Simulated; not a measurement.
# Rh3Ho3In3, PBE: a self-consistent calculation at fixed positions

Program: an electronic-structure code (development build), plane waves with its own PAW datasets. The cell is strained, with displaced atoms. It was generated, and needn't be a real material.

## Input

Lengths are in Å, energies in eV and positions fractional. Keys for the starting density, mixing and convergence are left out.

```yaml
crystal:
  lattice:
    - [7.349279, -0.004385, -0.020192]
    - [-3.678437, 6.213321, -0.308335]
    - [-0.010423, -0.189808, 3.81957]
  atoms:
    - { symbol: Rh, position: [0.332772, 0.657574, 0.968318] }
    - { symbol: Rh, position: [0.678917, 0.346216, 0.962442] }
    - { symbol: Ho, position: [0.424475, 0.003266, 0.542803] }
    - { symbol: Ho, position: [0.596339, 0.585347, 0.50689] }
    - { symbol: Ho, position: [0.980639, 0.391953, 0.50989] }
    - { symbol: In, position: [0.73639, 0.984861, 0.971493] }
    - { symbol: In, position: [0.238744, 0.249147, 0.960914] }
    - { symbol: In, position: [0.998004, 0.76413, 0.03473] }
    - { symbol: Rh, position: [0.015714, 0.01706, 0.512749] }
kpoints:
  mp_grid: { grid: [3, 3, 5], shift: [0.0, 0.5, 0.5] }
magnetization:
  spin_polarized: false
scf:
  occupations: { method: fermi_dirac }
  lower_state_search: "off"
hamiltonian:
  pseudopotentials: { kind: paw }
  xc: pbe
basis:
  ecutwfc: 420
```

## Result

- Free energy: -69956.5842 eV per cell, -7772.9538 eV per atom (its zero depends on the PAW datasets)
- Energy extrapolated to zero smearing: -69955.5853 eV per cell
- Valence electrons: 153
- k-points at the start of the run: 23
- Spin: not polarised

Electrons near each atom are the smooth valence density's integral over a sphere (radii in Å: Rh 1.40, Ho 1.40, In 1.40). The spheres may overlap, only waves up to 11 Å⁻¹ are summed, and the values aren't ionic charges.

| Atom | Electrons |
|---|---|
| Rh 1 | 16.36 |
| Rh 2 | 16.46 |
| Ho 3 | 19.14 |
| Ho 4 | 19.11 |
| Ho 5 | 19.13 |
| In 6 | 11.79 |
| In 7 | 11.96 |
| In 8 | 11.80 |
| Rh 9 | 16.77 |

Long-wave Fourier components of the smooth valence density, as its integral over the cell times exp(-iG·r), in electrons:

| h k l | d, Å | Re | Im |
|---|---|---|---|
| 1 -1 0 | 6.323 | -0.37 | 1.01 |
| 1 0 0 | 6.314 | -1.31 | 3.50 |
| 0 1 0 | 6.188 | -1.51 | -2.94 |
| 0 0 1 | 3.805 | -7.64 | 14.2 |
| 2 -1 0 | 3.675 | 13.4 | 7.78 |
| 1 -2 0 | 3.600 | 6.72 | -11.8 |
| 1 1 0 | 3.595 | 8.93 | -18.5 |
| 0 1 -1 | 3.397 | -10.3 | 2.25 |
| 1 0 -1 | 3.343 | -5.81 | 4.30 |
| 1 -1 1 | 3.329 | -5.17 | -2.31 |
| 1 -1 -1 | 3.195 | -1.74 | 3.94 |
| 1 0 1 | 3.181 | -2.72 | -7.91 |
| 2 -2 0 | 3.162 | 19.0 | -2.42 |
| 2 0 0 | 3.157 | 17.4 | -1.88 |

This state isn't known to be the ground state.
